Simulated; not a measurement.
# Br6Sc2, PBE: a self-consistent calculation at fixed positions

Program: an electronic-structure code (development build), plane waves with its own PAW datasets. The cell is a known structure type with other elements put in, at an estimated volume. It was generated, and needn't be a real material.

## Input

Lengths are in Å, energies in eV and positions fractional. Keys for the starting density, mixing and convergence are left out.

```yaml
crystal:
  lattice:
    - [3.313506, 5.739155, 0.0]
    - [-3.313506, 5.739155, 0.0]
    - [0.0, -3.826103, 6.152274]
  atoms:
    - { symbol: Br, position: [0.082, 0.4153, 0.246] }
    - { symbol: Br, position: [0.7487, 0.082, 0.246] }
    - { symbol: Br, position: [0.4153, 0.7487, 0.246] }
    - { symbol: Br, position: [0.918, 0.5847, 0.754] }
    - { symbol: Br, position: [0.2513, 0.918, 0.754] }
    - { symbol: Br, position: [0.5847, 0.2513, 0.754] }
    - { symbol: Sc, position: [0.3333, 0.3333, 0.9999] }
    - { symbol: Sc, position: [0.6667, 0.6667, 0.0001] }
kpoints:
  mp_grid: { grid: [4, 4, 3], shift: [0.0, 0.0, 0.0] }
magnetization:
  spin_polarized: false
scf:
  occupations: { method: gaussian, width: 0.074 }
  lower_state_search: "off"
hamiltonian:
  pseudopotentials: { kind: paw }
  xc: pbe
basis:
  ecutwfc: 420
```

## Result

- Free energy: -20984.4003 eV per cell, -2623.0500 eV per atom (its zero depends on the PAW datasets)
- Energy extrapolated to zero smearing: -20984.4003 eV per cell
- Valence electrons: 64
- k-points at the start of the run: 26
- Spin: not polarised

Electrons near each atom are the smooth valence density's integral over a sphere (radii in Å: Br 1.40, Sc 1.40). The spheres may overlap, only waves up to 11 Å⁻¹ are summed, and the values aren't ionic charges.

| Atom | Electrons |
|---|---|
| Br 1 | 6.10 |
| Br 2 | 6.10 |
| Br 3 | 6.10 |
| Br 4 | 6.10 |
| Br 5 | 6.10 |
| Br 6 | 6.10 |
| Sc 7 | 9.45 |
| Sc 8 | 9.45 |

Long-wave Fourier components of the smooth valence density, as its integral over the cell times exp(-iG·r), in electrons:

| h k l | d, Å | Re | Im |
|---|---|---|---|
| 0 0 1 | 6.152 | 19.2 | 0.00 |
| 1 1 -1 | 5.480 | -8.78 | 0.00 |
| 0 1 0 | 5.480 | -8.78 | 0.00 |
| 1 0 0 | 5.480 | -8.78 | 0.00 |
| 0 1 -1 | 4.874 | -8.35 | 0.00 |
| 1 0 -1 | 4.874 | -8.35 | 0.00 |
| 1 1 0 | 4.874 | -8.35 | 0.00 |
| 1 1 -2 | 3.596 | -7.02 | 0.00 |
| 0 1 1 | 3.596 | -7.02 | 0.00 |
| 1 0 1 | 3.596 | -7.02 | 0.00 |
| 1 2 -1 | 3.313 | 3.30 | 0.00 |
| 2 1 -1 | 3.313 | 3.30 | 0.00 |
| 1 -1 0 | 3.313 | 3.30 | 0.00 |
| 0 1 -2 | 3.105 | -6.35 | 0.00 |

This state isn't known to be the ground state.
